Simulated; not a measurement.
# TmPd2Si2, PBE: a self-consistent calculation at fixed positions

Program: an electronic-structure code (development build), plane waves with its own PAW datasets. The cell is strained, with displaced atoms. It was generated, and needn't be a real material.

## Input

Lengths are in Å, energies in eV and positions fractional. Keys for the starting density, mixing and convergence are left out.

```yaml
crystal:
  lattice:
    - [-0.057953, 4.161784, -0.045668]
    - [4.126501, -0.057953, 0.039351]
    - [1.986829, 2.106978, -5.045939]
  atoms:
    - { symbol: Tm, position: [0.010369, 0.00247, 0.007091] }
    - { symbol: Pd, position: [0.742274, 0.259369, 0.511892] }
    - { symbol: Pd, position: [0.23941, 0.761882, 0.501476] }
    - { symbol: Si, position: [0.386477, 0.371926, 0.242109] }
    - { symbol: Si, position: [0.630205, 0.621141, 0.747435] }
kpoints:
  mp_grid: { grid: [5, 5, 4], shift: [0.0, 0.5, 0.0] }
magnetization:
  spin_polarized: false
scf:
  occupations: { method: fermi_dirac }
  lower_state_search: "off"
hamiltonian:
  pseudopotentials: { kind: paw }
  xc: pbe
basis:
  ecutwfc: 420
```

## Result

- Free energy: -28132.8439 eV per cell, -5626.5688 eV per atom (its zero depends on the PAW datasets)
- Energy extrapolated to zero smearing: -28132.6258 eV per cell
- Valence electrons: 67
- k-points at the start of the run: 51
- Spin: not polarised

Electrons near each atom are the smooth valence density's integral over a sphere (radii in Å: Tm 1.40, Pd 1.40, Si 1.40). The spheres may overlap, only waves up to 11 Å⁻¹ are summed, and the values aren't ionic charges.

| Atom | Electrons |
|---|---|
| Tm 1 | 20.83 |
| Pd 2 | 17.61 |
| Pd 3 | 17.60 |
| Si 4 | 3.61 |
| Si 5 | 3.77 |

Long-wave Fourier components of the smooth valence density, as its integral over the cell times exp(-iG·r), in electrons:

| h k l | d, Å | Re | Im |
|---|---|---|---|
| 0 0 1 | 5.041 | -10.8 | 0.42 |
| 1 0 1 | 3.875 | 14.0 | -1.93 |
| 0 1 0 | 3.843 | 15.4 | -0.35 |
| 1 0 0 | 3.817 | 15.3 | -1.01 |
| 0 1 1 | 3.793 | 15.8 | -1.28 |
| 1 -1 0 | 2.970 | -5.22 | -3.84 |
| 1 1 1 | 2.889 | -5.39 | -0.75 |
| 1 0 2 | 2.642 | 16.9 | -2.28 |
| 0 1 -1 | 2.629 | 14.6 | 0.44 |
| 1 -1 1 | 2.592 | 34.6 | 0.35 |
| 1 0 -1 | 2.587 | 15.6 | -0.32 |
| 0 1 2 | 2.582 | 13.9 | -1.24 |
| 1 -1 -1 | 2.528 | 33.7 | 3.24 |
| 0 0 2 | 2.521 | 32.6 | -3.01 |

This state isn't known to be the ground state.
